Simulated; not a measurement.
# Ir8Mg4, PBE: a self-consistent calculation at fixed positions

Program: an electronic-structure code (development build), plane waves with its own PAW datasets. The cell is strained, with displaced atoms. It was generated, and needn't be a real material.

## Input

Lengths are in Å, energies in eV and positions fractional. Keys for the starting density, mixing and convergence are left out.

```yaml
crystal:
  lattice:
    - [5.271362, -0.041818, -0.036884]
    - [-2.671897, 4.33138, 0.0706]
    - [-0.059833, 0.097699, 8.375877]
  atoms:
    - { symbol: Ir, position: [0.98656, 0.99746, 0.998909] }
    - { symbol: Ir, position: [0.005247, 0.008291, 0.494536] }
    - { symbol: Ir, position: [0.834875, 0.665064, 0.257172] }
    - { symbol: Ir, position: [0.189363, 0.848963, 0.749204] }
    - { symbol: Ir, position: [0.364602, 0.175434, 0.239969] }
    - { symbol: Ir, position: [0.176687, 0.341558, 0.739966] }
    - { symbol: Ir, position: [0.832295, 0.162534, 0.256866] }
    - { symbol: Ir, position: [0.661137, 0.834103, 0.748249] }
    - { symbol: Mg, position: [0.330599, 0.659454, 0.066298] }
    - { symbol: Mg, position: [0.651346, 0.316612, 0.564649] }
    - { symbol: Mg, position: [0.328361, 0.68746, 0.430202] }
    - { symbol: Mg, position: [0.663577, 0.331554, 0.934948] }
kpoints:
  mp_grid: { grid: [4, 4, 2], shift: [0.0, 0.5, 0.5] }
magnetization:
  spin_polarized: false
scf:
  occupations: { method: fermi_dirac }
  lower_state_search: "off"
hamiltonian:
  pseudopotentials: { kind: paw }
  xc: pbe
basis:
  ecutwfc: 420
```

## Result

- Free energy: -103180.4081 eV per cell, -8598.3673 eV per atom (its zero depends on the PAW datasets)
- Energy extrapolated to zero smearing: -103180.2581 eV per cell
- Valence electrons: 176
- k-points at the start of the run: 16
- Spin: not polarised

Electrons near each atom are the smooth valence density's integral over a sphere (radii in Å: Ir 1.40, Mg 1.40). The spheres may overlap, only waves up to 11 Å⁻¹ are summed, and the values aren't ionic charges.

| Atom | Electrons |
|---|---|
| Ir 1 | 16.18 |
| Ir 2 | 16.30 |
| Ir 3 | 16.41 |
| Ir 4 | 16.26 |
| Ir 5 | 16.31 |
| Ir 6 | 16.37 |
| Ir 7 | 16.35 |
| Ir 8 | 16.31 |
| Mg 9 | 9.01 |
| Mg 10 | 9.05 |
| Mg 11 | 9.06 |
| Mg 12 | 9.02 |

Long-wave Fourier components of the smooth valence density, as its integral over the cell times exp(-iG·r), in electrons:

| h k l | d, Å | Re | Im |
|---|---|---|---|
| 0 0 1 | 8.373 | -1.55 | -0.74 |
| 1 -1 0 | 4.529 | 19.7 | 0.15 |
| 1 0 0 | 4.465 | 17.6 | -0.01 |
| 0 1 0 | 4.309 | 24.1 | -1.24 |
| 0 0 2 | 4.187 | -29.0 | -0.06 |
| 1 -1 -1 | 4.025 | 12.9 | -1.03 |
| 1 -1 1 | 3.944 | -10.5 | 0.91 |
| 1 0 1 | 3.940 | 11.9 | -0.50 |
| 1 0 -1 | 3.939 | -14.0 | 2.21 |
| 0 1 1 | 3.869 | -10.7 | 1.22 |
| 0 1 -1 | 3.795 | 8.38 | -0.45 |
| 1 -1 -2 | 3.112 | 1.72 | 1.68 |
| 1 0 2 | 3.055 | 0.48 | 2.78 |
| 1 0 -2 | 3.053 | 7.58 | -2.00 |

This state isn't known to be the ground state.
